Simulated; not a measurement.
# Cu4H2, r2SCAN +U: a self-consistent calculation at fixed positions

Program: an electronic-structure code (development build), plane waves with its own PAW datasets. The cell is a known structure type with other elements put in, at an estimated volume. It was generated, and needn't be a real material.

## Input

Lengths are in Å, energies in eV and positions fractional. Keys for the starting density, mixing and convergence are left out.

```yaml
crystal:
  lattice:
    - [2.19367577, 1.47556675, 0.0]
    - [4.38735154, -2.9511335, 0.0]
    - [0.42050659, 0.0, -4.36715494]
  atoms:
    - { symbol: Cu, position: [0.0, 0.0, 0.0], spin: 1.0 }
    - { symbol: Cu, position: [0.0, 0.5, 0.0], spin: 1.0 }
    - { symbol: Cu, position: [0.5, 0.25, 0.5], spin: 1.0 }
    - { symbol: Cu, position: [0.5, 0.75, 0.5], spin: 1.0 }
    - { symbol: H, position: [0.75, 0.375, 0.75], spin: 0.0 }
    - { symbol: H, position: [0.75, 0.875, 0.75], spin: 0.0 }
kpoints:
  mp_grid: { grid: [7, 4, 4], shift: [0.0, 0.0, 0.5] }
magnetization:
  spin_polarized: true
scf:
  occupations: { method: fermi_dirac, width: 0.0521 }
  lower_state_search: "off"
hamiltonian:
  pseudopotentials: { kind: paw }
  xc: r2scan
  hubbard:
    projectors: all-electron-ortho-atomic
    sites: [{ species: Cu, l: d, u_eff: 5.07 }]
total_charge: 1
basis:
  ecutwfc: 500
```

## Result

- Free energy: -26567.3565 eV per cell, -4427.8928 eV per atom (its zero depends on the PAW datasets)
- Energy extrapolated to zero smearing: -26567.3524 eV per cell
- Valence electrons: 77
- k-points at the start of the run: 56
- Spin: collinear, with every site's spin moment under 0.01 μB

Electrons near each atom are the smooth valence density's integral over a sphere (radii in Å: Cu 1.40, H 0.66). The spheres may overlap, only waves up to 11 Å⁻¹ are summed, and the values aren't ionic charges.

| Atom | Electrons |
|---|---|
| Cu 1 | 18.60 |
| Cu 2 | 18.60 |
| Cu 3 | 18.60 |
| Cu 4 | 18.60 |
| H 5 | 0.67 |
| H 6 | 0.67 |

Long-wave Fourier components of the smooth valence density, as its integral over the cell times exp(-iG·r), in electrons:

| h k l | d, Å | Re | Im |
|---|---|---|---|
| 0 0 1 | 4.367 | 0.00 | 1.57 |
| 0 2 0 | 2.445 | 0.00 | 1.14 |
| 1 0 0 | 2.445 | 0.00 | 1.14 |
| 0 2 1 | 2.184 | 47.8 | 0.00 |
| 1 0 1 | 2.184 | 47.8 | 0.00 |
| 0 0 2 | 2.184 | 47.8 | 0.00 |
| 1 2 0 | 2.184 | 47.8 | 0.00 |
| 0 2 -1 | 2.086 | 48.1 | 0.00 |
| 1 0 -1 | 2.086 | 48.1 | 0.00 |
| 1 2 1 | 2.033 | 0.00 | -0.72 |
| 1 2 -1 | 1.882 | 0.00 | 0.76 |
| 0 2 2 | 1.674 | 0.00 | -0.54 |
| 1 0 2 | 1.674 | 0.00 | -0.54 |
| 1 2 2 | 1.624 | 38.5 | 0.00 |

This state isn't known to be the ground state.
